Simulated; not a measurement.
# Cs2C4Ag2N4, r2SCAN: a self-consistent calculation at fixed positions

Program: an electronic-structure code (development build), plane waves with its own PAW datasets. The cell is a known structure type with other elements put in, at an estimated volume. It was generated, and needn't be a real material.

## Input

Lengths are in Å, energies in eV and positions fractional. Keys for the starting density, mixing and convergence are left out.

```yaml
crystal:
  lattice:
    - [0.0, 4.152551, 0.0]
    - [3.677974, -2.076276, 0.0]
    - [0.694506, 0.0, -19.402712]
  atoms:
    - { symbol: Cs, position: [0.9611, 0.0, 0.25] }
    - { symbol: Cs, position: [0.0389, 0.0, 0.75] }
    - { symbol: C, position: [0.8008, 0.3862, 0.8911] }
    - { symbol: C, position: [0.4146, 0.6138, 0.6089] }
    - { symbol: C, position: [0.1992, 0.6138, 0.1089] }
    - { symbol: C, position: [0.5854, 0.3862, 0.3911] }
    - { symbol: Ag, position: [0.5, 0.5, 0.5] }
    - { symbol: Ag, position: [0.0, 0.5, 0.0] }
    - { symbol: "N", position: [0.693, 0.3216, 0.8282] }
    - { symbol: "N", position: [0.3714, 0.6784, 0.6718] }
    - { symbol: "N", position: [0.307, 0.6784, 0.1718] }
    - { symbol: "N", position: [0.6286, 0.3216, 0.3282] }
kpoints:
  mp_grid: { grid: [5, 5, 1], shift: [0.0, 0.5, 0.0] }
magnetization:
  spin_polarized: false
scf:
  occupations: { method: gaussian, width: 0.0163 }
  lower_state_search: "off"
hamiltonian:
  pseudopotentials: { kind: paw }
  xc: r2scan
basis:
  ecutwfc: 500
```

## Result

- Free energy: -29121.2013 eV per cell, -2426.7668 eV per atom (its zero depends on the PAW datasets)
- Energy extrapolated to zero smearing: -29121.2013 eV per cell
- Valence electrons: 92
- k-points at the start of the run: 9
- Spin: not polarised

Electrons near each atom are the smooth valence density's integral over a sphere (radii in Å: Cs 1.40, C 1.06, Ag 1.40, N 1.02). The spheres may overlap, only waves up to 11 Å⁻¹ are summed, and the values aren't ionic charges.

| Atom | Electrons |
|---|---|
| Cs 1 | 6.76 |
| Cs 2 | 6.76 |
| C 3 | 4.05 |
| C 4 | 4.05 |
| C 5 | 4.05 |
| C 6 | 4.05 |
| Ag 7 | 17.92 |
| Ag 8 | 17.92 |
| N 9 | 5.05 |
| N 10 | 5.05 |
| N 11 | 5.05 |
| N 12 | 5.05 |

Long-wave Fourier components of the smooth valence density, as its integral over the cell times exp(-iG·r), in electrons:

| h k l | d, Å | Re | Im |
|---|---|---|---|
| 0 0 2 | 9.701 | 12.6 | 0.00 |
| 0 0 4 | 4.851 | 24.9 | 0.00 |
| 0 1 0 | 3.676 | -35.0 | 0.00 |
| 1 0 0 | 3.616 | -2.88 | 0.00 |
| 1 -1 0 | 3.616 | -2.88 | 0.00 |
| 1 0 1 | 3.566 | 33.3 | 0.00 |
| 1 -1 -1 | 3.566 | -33.3 | 0.00 |
| 1 0 -1 | 3.543 | 35.0 | 0.00 |
| 1 -1 1 | 3.543 | -35.0 | 0.00 |
| 0 1 2 | 3.479 | -15.8 | 0.00 |
| 1 0 2 | 3.408 | -21.1 | 0.00 |
| 1 -1 -2 | 3.408 | -21.1 | 0.00 |
| 0 1 -2 | 3.397 | -50.5 | 0.00 |
| 1 0 -2 | 3.369 | 13.8 | 0.00 |

This state isn't known to be the ground state.
